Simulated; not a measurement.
# BaCu2S2, HSE06: a self-consistent calculation at fixed positions

Program: an electronic-structure code (development build), plane waves with its own PAW datasets. The cell is a known structure type with other elements put in, then strained and with its atoms displaced. It was generated, and needn't be a real material.

## Input

Lengths are in Å, energies in eV and positions fractional. Keys for the starting density, mixing and convergence are left out.

```yaml
crystal:
  lattice:
    - [4.131374, 0.048889, 0.021267]
    - [-2.023348, 3.473849, 0.046641]
    - [0.034883, 0.108476, 6.984893]
  atoms:
    - { symbol: Ba, position: [0.992745, 0.980122, 0.995468] }
    - { symbol: Cu, position: [0.338784, 0.67651, 0.613547] }
    - { symbol: Cu, position: [0.623694, 0.301795, 0.373567] }
    - { symbol: S, position: [0.381684, 0.67822, 0.258878] }
    - { symbol: S, position: [0.687774, 0.343381, 0.765448] }
kpoints:
  mp_grid: { grid: [3, 3, 2], shift: [0, 0, 0] }
magnetization:
  spin_polarized: false
scf:
  occupations: { method: gaussian, width: 0.0142 }
hamiltonian:
  pseudopotentials: { kind: paw }
  xc: hse06
basis:
  ecutwfc: 420
```

## Result

The hybrid ran on the mesh above. Its free energy and density were then corrected to a 5×5×3 mesh, by adding the change that a PBE run showed between the two meshes.

- Free energy: -21012.2850 eV per cell, -4202.4570 eV per atom (its zero depends on the PAW datasets)
- Valence electrons: 60
- k-points at the start of the run: 10
- Spin: not polarised

Electrons near each atom are the smooth valence density's integral over a sphere (radii in Å: Ba 1.40, Cu 1.40, S 1.32). The spheres may overlap, only waves up to 11 Å⁻¹ are summed, and the values aren't ionic charges.

| Atom | Electrons |
|---|---|
| Ba 1 | 7.52 |
| Cu 2 | 18.31 |
| Cu 3 | 18.43 |
| S 4 | 5.47 |
| S 5 | 5.44 |

Long-wave Fourier components of the smooth valence density, as its integral over the cell times exp(-iG·r), in electrons:

| h k l | d, Å | Re | Im |
|---|---|---|---|
| 0 0 1 | 6.982 | -18.0 | -0.85 |
| 1 0 0 | 3.594 | -18.7 | -1.22 |
| 1 -1 0 | 3.520 | -13.3 | -0.68 |
| 0 1 0 | 3.496 | -10.8 | -0.04 |
| 0 0 2 | 3.491 | -0.30 | 1.43 |
| 1 0 1 | 3.228 | 28.6 | 6.49 |
| 0 1 1 | 3.167 | -1.83 | -1.32 |
| 1 0 -1 | 3.164 | 6.07 | -0.75 |
| 1 -1 -1 | 3.153 | 26.9 | 0.24 |
| 1 -1 1 | 3.133 | 1.26 | -2.04 |
| 0 1 -1 | 3.087 | 25.7 | 1.04 |
| 1 0 2 | 2.535 | -17.4 | -4.85 |
| 0 1 2 | 2.510 | 28.1 | 3.55 |
| 1 -1 -2 | 2.488 | -20.6 | 0.45 |

This state isn't known to be the ground state.
